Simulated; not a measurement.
# Sb2Tm6Fe, r2SCAN: a self-consistent calculation at fixed positions

Program: an electronic-structure code (development build), plane waves with its own PAW datasets. The cell is disordered. It was generated, and needn't be a real material.

## Input

Lengths are in Å, energies in eV and positions fractional. Keys for the starting density, mixing and convergence are left out.

```yaml
crystal:
  lattice:
    - [5.948013, -0.286563, 1.366713]
    - [1.200033, 5.971118, -0.881158]
    - [0.605559, 0.218953, 6.640802]
  atoms:
    - { symbol: Sb, position: [0.070316, 0.610119, 0.488043] }
    - { symbol: Sb, position: [0.66175, 0.989531, 0.73524] }
    - { symbol: Tm, position: [0.040962, 0.192266, 0.002411] }
    - { symbol: Tm, position: [0.416551, 0.365176, 0.627316] }
    - { symbol: Tm, position: [0.491312, 0.280554, 0.131837] }
    - { symbol: Tm, position: [0.327293, 0.742836, 0.01645] }
    - { symbol: Tm, position: [0.858304, 0.672834, 0.945451] }
    - { symbol: Tm, position: [0.094667, 0.071799, 0.447658] }
    - { symbol: Fe, position: [0.51744, 0.788082, 0.45974] }
kpoints:
  mp_grid: { grid: [3, 3, 3], shift: [0.5, 0.5, 0.0] }
magnetization:
  spin_polarized: false
scf:
  occupations: { method: gaussian, width: 0.1658 }
  lower_state_search: standard
hamiltonian:
  pseudopotentials: { kind: paw }
  xc: r2scan
basis:
  ecutwfc: 500
```

## Result

- Free energy: -95013.1207 eV per cell, -10557.0134 eV per atom (its zero depends on the PAW datasets)
- Energy extrapolated to zero smearing: -95012.6802 eV per cell
- Valence electrons: 184
- k-points at the start of the run: 14
- Spin: not polarised

Electrons near each atom are the smooth valence density's integral over a sphere (radii in Å: Sb 1.40, Tm 1.40, Fe 1.40). The spheres may overlap, only waves up to 11 Å⁻¹ are summed, and the values aren't ionic charges.

| Atom | Electrons |
|---|---|
| Sb 1 | 13.25 |
| Sb 2 | 13.44 |
| Tm 3 | 21.00 |
| Tm 4 | 21.04 |
| Tm 5 | 21.04 |
| Tm 6 | 21.08 |
| Tm 7 | 21.01 |
| Tm 8 | 21.04 |
| Fe 9 | 15.29 |

Long-wave Fourier components of the smooth valence density, as its integral over the cell times exp(-iG·r), in electrons:

| h k l | d, Å | Re | Im |
|---|---|---|---|
| 0 0 1 | 6.286 | 12.2 | 5.77 |
| 0 1 0 | 6.059 | 4.20 | -1.60 |
| 1 0 0 | 5.745 | -7.83 | -23.1 |
| 1 0 1 | 5.150 | -6.87 | 9.55 |
| 0 1 -1 | 4.691 | -0.62 | 5.19 |
| 1 1 0 | 4.519 | -0.06 | 4.86 |
| 0 1 1 | 4.095 | -14.2 | -1.90 |
| 1 1 1 | 3.969 | -16.5 | -21.1 |
| 1 -1 0 | 3.889 | 24.0 | 1.27 |
| 1 -1 1 | 3.881 | -20.7 | -4.84 |
| 1 0 -1 | 3.688 | 20.1 | 11.3 |
| 1 1 -1 | 3.428 | 18.0 | 7.84 |
| 1 0 2 | 3.232 | 18.6 | 16.5 |
| 0 0 2 | 3.143 | 65.7 | -10.5 |

This state isn't known to be the ground state.
